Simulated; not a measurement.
# OC2SiSeH6, BLYP: a self-consistent calculation at fixed positions

Program: an electronic-structure code (development build), plane waves with its own PAW datasets. The system is an isolated atom, molecule or cluster in a periodic box.

## Input

Lengths are in Å, energies in eV and positions fractional. Keys for the starting density, mixing and convergence are left out.

```yaml
crystal:
  lattice:
    - [12.087265, 0.0, 0.0]
    - [0.0, 12.321157, 0.0]
    - [0.0, 0.0, 12.697234]
  atoms:
    - { symbol: O, position: [0.476358545, 0.642782779, 0.497109191] }
    - { symbol: C, position: [0.546282417, 0.56715115, 0.428307893] }
    - { symbol: Si, position: [0.510983522, 0.425904621, 0.463776875] }
    - { symbol: C, position: [0.450448941, 0.442065193, 0.596329098] }
    - { symbol: Se, position: [0.463685757, 0.596538631, 0.626203229] }
    - { symbol: H, position: [0.635870504, 0.588048352, 0.434874512] }
    - { symbol: H, position: [0.523563785, 0.585502532, 0.346636873] }
    - { symbol: H, position: [0.436256785, 0.390972883, 0.39887989] }
    - { symbol: H, position: [0.612975543, 0.357217221, 0.470758761] }
    - { symbol: H, position: [0.501659404, 0.401771366, 0.653363127] }
    - { symbol: H, position: [0.364129496, 0.417572259, 0.600722341] }
kpoints:
  mp_grid: { grid: [1, 1, 1], shift: [0.0, 0.0, 0.0] }
magnetization:
  spin_polarized: false
scf:
  occupations: { method: fermi_dirac }
  lower_state_search: "off"
hamiltonian:
  pseudopotentials: { kind: paw }
  xc: blyp
basis:
  ecutwfc: 420
```

## Result

- Free energy: -7286.0205 eV per cell, -662.3655 eV per atom (its zero depends on the PAW datasets)
- Energy extrapolated to zero smearing: -7286.0205 eV per cell
- Valence electrons: 40
- k-points at the start of the run: 1
- Spin: not polarised

Electrons near each atom are the smooth valence density's integral over a sphere (radii in Å: O 0.95, C 1.06, Si 1.40, Se 1.40, H 0.66). The spheres may overlap, only waves up to 11 Å⁻¹ are summed, and the values aren't ionic charges.

| Atom | Electrons |
|---|---|
| O 1 | 5.78 |
| C 2 | 4.44 |
| Si 3 | 4.56 |
| C 4 | 4.42 |
| Se 5 | 15.58 |
| H 6 | 0.85 |
| H 7 | 0.87 |
| H 8 | 0.86 |
| H 9 | 0.73 |
| H 10 | 0.89 |
| H 11 | 0.88 |

Long-wave Fourier components of the smooth valence density, as its integral over the cell times exp(-iG·r), in electrons:

| h k l | d, Å | Re | Im |
|---|---|---|---|
| 0 0 1 | 12.697 | -31.7 | 10.2 |
| 0 1 0 | 12.321 | -31.5 | 10.8 |
| 1 0 0 | 12.087 | -36.8 | -3.84 |
| 0 1 1 | 8.842 | 20.5 | -16.6 |
| 0 1 -1 | 8.842 | 29.0 | -0.04 |
| 1 0 1 | 8.755 | 33.4 | -7.03 |
| 1 0 -1 | 8.755 | 24.9 | 12.2 |
| 1 1 0 | 8.629 | 30.4 | -7.44 |
| 1 -1 0 | 8.629 | 27.6 | 13.5 |
| 1 1 1 | 7.137 | -23.3 | 15.3 |
| 1 1 -1 | 7.137 | -24.4 | -3.01 |
| 1 -1 1 | 7.137 | -29.3 | -3.65 |
| 1 -1 -1 | 7.137 | -14.0 | -16.6 |
| 0 0 2 | 6.349 | 12.9 | -12.5 |

This state isn't known to be the ground state.
